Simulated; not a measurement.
# Zn2Pr2, PBE: a self-consistent calculation at fixed positions

Program: an electronic-structure code (development build), plane waves with its own PAW datasets. The cell is disordered. It was generated, and needn't be a real material.

## Input

Lengths are in Å, energies in eV and positions fractional. Keys for the starting density, mixing and convergence are left out.

```yaml
crystal:
  lattice:
    - [4.742329, -0.846884, 0.813033]
    - [0.095286, 5.242764, 0.438092]
    - [0.791256, -0.95586, 4.287785]
  atoms:
    - { symbol: Zn, position: [0.817585, 0.302839, 0.70035] }
    - { symbol: Zn, position: [0.01819, 0.118119, 0.038651] }
    - { symbol: Pr, position: [0.429087, 0.313815, 0.363186] }
    - { symbol: Pr, position: [0.556816, 0.786874, 0.867995] }
kpoints:
  mp_grid: { grid: [4, 4, 4], shift: [0.5, 0.5, 0.0] }
magnetization:
  spin_polarized: false
scf:
  occupations: { method: fermi_dirac }
  lower_state_search: "off"
hamiltonian:
  pseudopotentials: { kind: paw }
  xc: pbe
basis:
  ecutwfc: 420
```

## Result

- Free energy: -20505.3673 eV per cell, -5126.3418 eV per atom (its zero depends on the PAW datasets)
- Energy extrapolated to zero smearing: -20504.9368 eV per cell
- Valence electrons: 50
- k-points at the start of the run: 32
- Spin: not polarised

Electrons near each atom are the smooth valence density's integral over a sphere (radii in Å: Zn 1.40, Pr 1.40). The spheres may overlap, only waves up to 11 Å⁻¹ are summed, and the values aren't ionic charges.

| Atom | Electrons |
|---|---|
| Zn 1 | 11.53 |
| Zn 2 | 11.35 |
| Pr 3 | 10.57 |
| Pr 4 | 10.49 |

Long-wave Fourier components of the smooth valence density, as its integral over the cell times exp(-iG·r), in electrons:

| h k l | d, Å | Re | Im |
|---|---|---|---|
| 0 1 0 | 5.190 | 2.81 | -16.6 |
| 1 0 0 | 4.517 | -1.66 | 7.37 |
| 0 0 1 | 4.134 | 6.67 | 6.81 |
| 1 0 1 | 3.800 | -5.19 | 1.50 |
| 1 -1 0 | 3.592 | 4.33 | 8.44 |
| 0 1 -1 | 3.376 | 12.6 | 6.21 |
| 1 -1 1 | 3.336 | -0.28 | -1.31 |
| 1 1 0 | 3.249 | 8.43 | -11.6 |
| 0 1 1 | 3.108 | 7.52 | 2.61 |
| 1 1 1 | 2.852 | 12.5 | -7.98 |
| 1 0 -1 | 2.619 | 15.7 | -1.68 |
| 0 2 0 | 2.595 | -12.4 | 2.21 |
| 2 0 1 | 2.370 | 7.15 | -12.7 |
| 1 -2 0 | 2.356 | 7.94 | 4.07 |

This state isn't known to be the ground state.
